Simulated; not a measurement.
# Bi2F9SrTa2, a composed functional: a self-consistent calculation at fixed positions

Program: an electronic-structure code (development build), plane waves with its own PAW datasets. The cell is a known structure type with other elements put in, at an estimated volume. It was generated, and needn't be a real material.

## Input

Lengths are in Å, energies in eV and positions fractional. Keys for the starting density, mixing and convergence are left out.

```yaml
crystal:
  lattice:
    - [0.0, 4.056841, 0.0]
    - [4.056841, 0.0, 0.0]
    - [2.02842, 2.02842, -12.986643]
  atoms:
    - { symbol: Bi, position: [0.2007, 0.2007, 0.5986] }
    - { symbol: Bi, position: [0.7993, 0.7993, 0.4014] }
    - { symbol: F, position: [0.5, 0.5, 0.0] }
    - { symbol: F, position: [0.3479, 0.3479, 0.3042] }
    - { symbol: F, position: [0.6521, 0.6521, 0.6958] }
    - { symbol: Sr, position: [0.0, 0.0, 0.0] }
    - { symbol: F, position: [0.75, 0.25, 0.5] }
    - { symbol: F, position: [0.25, 0.75, 0.5] }
    - { symbol: F, position: [0.5756, 0.0756, 0.8488] }
    - { symbol: F, position: [0.0756, 0.5756, 0.8488] }
    - { symbol: F, position: [0.4244, 0.9244, 0.1512] }
    - { symbol: F, position: [0.9244, 0.4244, 0.1512] }
    - { symbol: Ta, position: [0.414, 0.414, 0.172] }
    - { symbol: Ta, position: [0.586, 0.586, 0.828] }
kpoints:
  mp_grid: { grid: [5, 5, 2], shift: [0.5, 0.5, 0.5] }
magnetization:
  spin_polarized: false
scf:
  occupations: { method: fermi_dirac }
  lower_state_search: "off"
hamiltonian:
  pseudopotentials: { kind: paw }
  xc: { exchange: { pbe: 0.21, rpw86: 0.79 }, correlation: lda }
basis:
  ecutwfc: 420
```

## Result

- Free energy: -56295.8924 eV per cell, -4021.1352 eV per atom (its zero depends on the PAW datasets)
- Energy extrapolated to zero smearing: -56295.6935 eV per cell
- Valence electrons: 129
- k-points at the start of the run: 15
- Spin: not polarised

Electrons near each atom are the smooth valence density's integral over a sphere (radii in Å: Bi 1.40, F 0.96, Sr 1.40, Ta 1.40). The spheres may overlap, only waves up to 11 Å⁻¹ are summed, and the values aren't ionic charges.

| Atom | Electrons |
|---|---|
| Bi 1 | 12.71 |
| Bi 2 | 12.71 |
| F 3 | 6.77 |
| F 4 | 6.88 |
| F 5 | 6.88 |
| Sr 6 | 8.06 |
| F 7 | 6.74 |
| F 8 | 6.74 |
| F 9 | 6.82 |
| F 10 | 6.82 |
| F 11 | 6.82 |
| F 12 | 6.82 |
| Ta 13 | 12.21 |
| Ta 14 | 12.21 |

Long-wave Fourier components of the smooth valence density, as its integral over the cell times exp(-iG·r), in electrons:

| h k l | d, Å | Re | Im |
|---|---|---|---|
| 0 0 1 | 12.987 | 2.13 | 0.00 |
| 0 0 2 | 6.493 | 5.11 | 0.00 |
| 0 0 3 | 4.329 | -24.8 | 0.00 |
| 0 1 1 | 4.008 | -15.4 | 0.00 |
| 1 0 1 | 4.008 | -15.4 | 0.00 |
| 0 1 0 | 4.008 | -15.4 | 0.00 |
| 1 0 0 | 4.008 | -15.4 | 0.00 |
| 0 1 2 | 3.674 | -3.34 | 0.00 |
| 1 0 2 | 3.674 | -3.34 | 0.00 |
| 0 1 -1 | 3.674 | -3.34 | 0.00 |
| 1 0 -1 | 3.674 | -3.34 | 0.00 |
| 0 0 4 | 3.247 | -12.5 | 0.00 |
| 0 1 3 | 3.197 | 28.1 | 0.00 |
| 1 0 3 | 3.197 | 28.1 | 0.00 |

This state isn't known to be the ground state.
